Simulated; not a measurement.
# ErIn, PBE: a self-consistent calculation at fixed positions

Program: an electronic-structure code (development build), plane waves with its own PAW datasets. The cell is a known structure type with other elements put in, at an estimated volume. It was generated, and needn't be a real material.

## Input

Lengths are in Å, energies in eV and positions fractional. Keys for the starting density, mixing and convergence are left out.

```yaml
crystal:
  lattice:
    - [3.723125, 0.0, 0.0]
    - [0.0, 3.723125, 0.0]
    - [0.0, 0.0, 3.723125]
  atoms:
    - { symbol: Er, position: [0.0, 0.0, 0.0] }
    - { symbol: In, position: [0.5, 0.5, 0.5] }
kpoints:
  mp_grid: { grid: [5, 5, 5], shift: [0.5, 0.5, 0.5] }
magnetization:
  spin_polarized: false
scf:
  occupations: { method: cold, width: 0.0261 }
  lower_state_search: "off"
hamiltonian:
  pseudopotentials: { kind: paw }
  xc: pbe
basis:
  ecutwfc: 420
```

## Result

- Free energy: -17684.6269 eV per cell, -8842.3135 eV per atom (its zero depends on the PAW datasets)
- Energy extrapolated to zero smearing: -17684.6283 eV per cell
- Valence electrons: 35
- k-points at the start of the run: 10
- Spin: not polarised

Electrons near each atom are the smooth valence density's integral over a sphere (radii in Å: Er 1.40, In 1.40). The spheres may overlap, only waves up to 11 Å⁻¹ are summed, and the values aren't ionic charges.

| Atom | Electrons |
|---|---|
| Er 1 | 20.03 |
| In 2 | 11.56 |

Long-wave Fourier components of the smooth valence density, as its integral over the cell times exp(-iG·r), in electrons:

| h k l | d, Å | Re | Im |
|---|---|---|---|
| 0 0 1 | 3.723 | 7.46 | 0.00 |
| 0 1 0 | 3.723 | 7.46 | 0.00 |
| 1 0 0 | 3.723 | 7.46 | 0.00 |
| 0 1 1 | 2.633 | 19.9 | 0.00 |
| 0 1 -1 | 2.633 | 19.9 | 0.00 |
| 1 0 1 | 2.633 | 19.9 | 0.00 |
| 1 0 -1 | 2.633 | 19.9 | 0.00 |
| 1 1 0 | 2.633 | 19.9 | 0.00 |
| 1 -1 0 | 2.633 | 19.9 | 0.00 |
| 1 1 1 | 2.150 | 6.05 | 0.00 |
| 1 1 -1 | 2.150 | 6.05 | 0.00 |
| 1 -1 1 | 2.150 | 6.05 | 0.00 |
| 1 -1 -1 | 2.150 | 6.05 | 0.00 |
| 0 0 2 | 1.862 | 13.7 | 0.00 |

This state isn't known to be the ground state.
